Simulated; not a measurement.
# Pb2F2Br2, a composed functional: a self-consistent calculation at fixed positions

Program: an electronic-structure code (development build), plane waves with its own PAW datasets. The cell is strained, with displaced atoms. It was generated, and needn't be a real material.

## Input

Lengths are in Å, energies in eV and positions fractional. Keys for the starting density, mixing and convergence are left out.

```yaml
crystal:
  lattice:
    - [4.124548, 0.004973, 0.006285]
    - [0.004973, 4.226793, -0.042959]
    - [0.011412, -0.078004, 7.677316]
  atoms:
    - { symbol: Pb, position: [0.000368, 0.498228, 0.20353] }
    - { symbol: Pb, position: [0.496855, 0.001152, 0.797692] }
    - { symbol: F, position: [0.007372, 0.99591, 7.0e-05] }
    - { symbol: F, position: [0.509558, 0.500429, 0.005099] }
    - { symbol: Br, position: [0.010028, 0.499182, 0.646641] }
    - { symbol: Br, position: [0.501072, 0.004222, 0.351268] }
kpoints:
  mp_grid: { grid: [3, 3, 1], shift: [0, 0, 0] }
magnetization:
  spin_polarized: false
scf:
  occupations: { method: fermi_dirac, width: 0.0314 }
hamiltonian:
  pseudopotentials: { kind: paw }
  xc: { exchange: pbe, correlation: pbe, exx: { coeff: 0.225 } }
basis:
  ecutwfc: 420
```

## Result

The hybrid ran on the mesh above. Its free energy and density were then corrected to a 5×4×3 mesh, by adding the change that a PBE run showed between the two meshes.

- Free energy: -31004.2731 eV per cell, -5167.3788 eV per atom (its zero depends on the PAW datasets)
- Valence electrons: 56
- k-points at the start of the run: 5
- Spin: not polarised

Electrons near each atom are the smooth valence density's integral over a sphere (radii in Å: Pb 1.40, F 0.96, Br 1.40). The spheres may overlap, only waves up to 11 Å⁻¹ are summed, and the values aren't ionic charges.

| Atom | Electrons |
|---|---|
| Pb 1 | 11.70 |
| Pb 2 | 11.69 |
| F 3 | 6.70 |
| F 4 | 6.70 |
| Br 5 | 6.10 |
| Br 6 | 6.10 |

Long-wave Fourier components of the smooth valence density, as its integral over the cell times exp(-iG·r), in electrons:

| h k l | d, Å | Re | Im |
|---|---|---|---|
| 0 0 1 | 7.676 | 13.4 | -0.31 |
| 0 1 0 | 4.226 | 0.00 | -0.14 |
| 1 0 0 | 4.125 | 0.00 | -0.37 |
| 0 0 2 | 3.838 | -5.25 | -0.31 |
| 0 1 -1 | 3.734 | 0.21 | -10.7 |
| 0 1 1 | 3.671 | 0.00 | 11.0 |
| 1 0 1 | 3.638 | 0.28 | -10.2 |
| 1 0 -1 | 3.629 | -0.45 | 10.5 |
| 1 1 0 | 2.955 | -9.27 | -0.35 |
| 1 -1 0 | 2.948 | -9.23 | -0.67 |
| 0 1 -2 | 2.870 | -0.03 | -13.0 |
| 1 0 2 | 2.814 | -0.08 | -12.0 |
| 0 1 2 | 2.813 | 0.05 | 13.2 |
| 1 0 -2 | 2.805 | 0.10 | 12.4 |

This state isn't known to be the ground state.
